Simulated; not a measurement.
# OsSc, PBE +U with spin-orbit coupling: a self-consistent calculation at fixed positions

Program: an electronic-structure code (development build), plane waves with its own PAW datasets. The cell is a known structure type with other elements put in, then strained and with its atoms displaced. It was generated, and needn't be a real material.

## Input

Lengths are in Å, energies in eV and positions fractional. Keys for the starting density, mixing and convergence are left out.

```yaml
crystal:
  lattice:
    - [3.271597, -0.005594, 0.018562]
    - [-0.005594, 3.230129, 0.00903]
    - [0.018562, 0.00903, 3.224519]
  atoms:
    - { symbol: Os, position: [0.519749, 0.551595, 0.514852], spin: 2, spin_axis: [0.00576, 0.0028, 0.99998] }
    - { symbol: Sc, position: [0.932782, 0.982823, 0.990096] }
kpoints:
  mp_grid: { grid: [6, 6, 6], shift: [0.0, 0.5, 0.0] }
magnetization:
  noncollinear: true
  spin_orbit: true
scf:
  occupations: { method: cold, width: 0.2777 }
hamiltonian:
  pseudopotentials: { kind: paw_fr }
  xc: pbe
  hubbard:
    projectors: all-electron-ortho-atomic
    sites: [{ species: Os, l: d, u_eff: 2.89 }]
basis:
  ecutwfc: 420
```

## Result

- Free energy: -13547.1855 eV per cell, -6773.5927 eV per atom (its zero depends on the PAW datasets)
- Energy extrapolated to zero smearing: -13547.1907 eV per cell
- Valence electrons: 27
- k-points at the start of the run: 216
- Spin: spinor wavefunctions, with every site's spin moment under 0.01 μB

Electrons near each atom are the smooth valence density's integral over a sphere (radii in Å: Os 1.40, Sc 1.40). The spheres may overlap, only waves up to 11 Å⁻¹ are summed, and the values aren't ionic charges.

| Atom | Electrons |
|---|---|
| Os 1 | 14.93 |
| Sc 2 | 10.00 |

Eigenvalues of the Hubbard occupation matrices (spin and orbital together):

- Os 1 5d: 0.55 0.55 0.59 0.59 0.80 0.80 0.86 0.86 0.87 0.87

Long-wave Fourier components of the smooth valence density, as its integral over the cell times exp(-iG·r), in electrons:

| h k l | d, Å | Re | Im |
|---|---|---|---|
| 1 0 0 | 3.271 | -3.63 | 4.09 |
| 0 1 0 | 3.230 | -2.62 | 3.91 |
| 0 0 1 | 3.224 | -3.03 | 1.35 |
| 1 0 1 | 2.310 | 10.7 | 0.85 |
| 1 -1 0 | 2.303 | 11.0 | 2.80 |
| 1 1 0 | 2.295 | 9.98 | -0.38 |
| 0 1 1 | 2.288 | 10.6 | -1.81 |
| 1 0 -1 | 2.283 | 10.9 | 1.49 |
| 0 1 -1 | 2.276 | 11.0 | -1.25 |
| 1 1 1 | 1.880 | -0.77 | 4.38 |
| 1 -1 1 | 1.877 | -1.02 | 0.88 |
| 1 -1 -1 | 1.870 | -0.70 | -0.37 |
| 1 1 -1 | 1.859 | -0.87 | 3.16 |
| 2 0 0 | 1.636 | 5.01 | 1.37 |

This state isn't known to be the ground state.
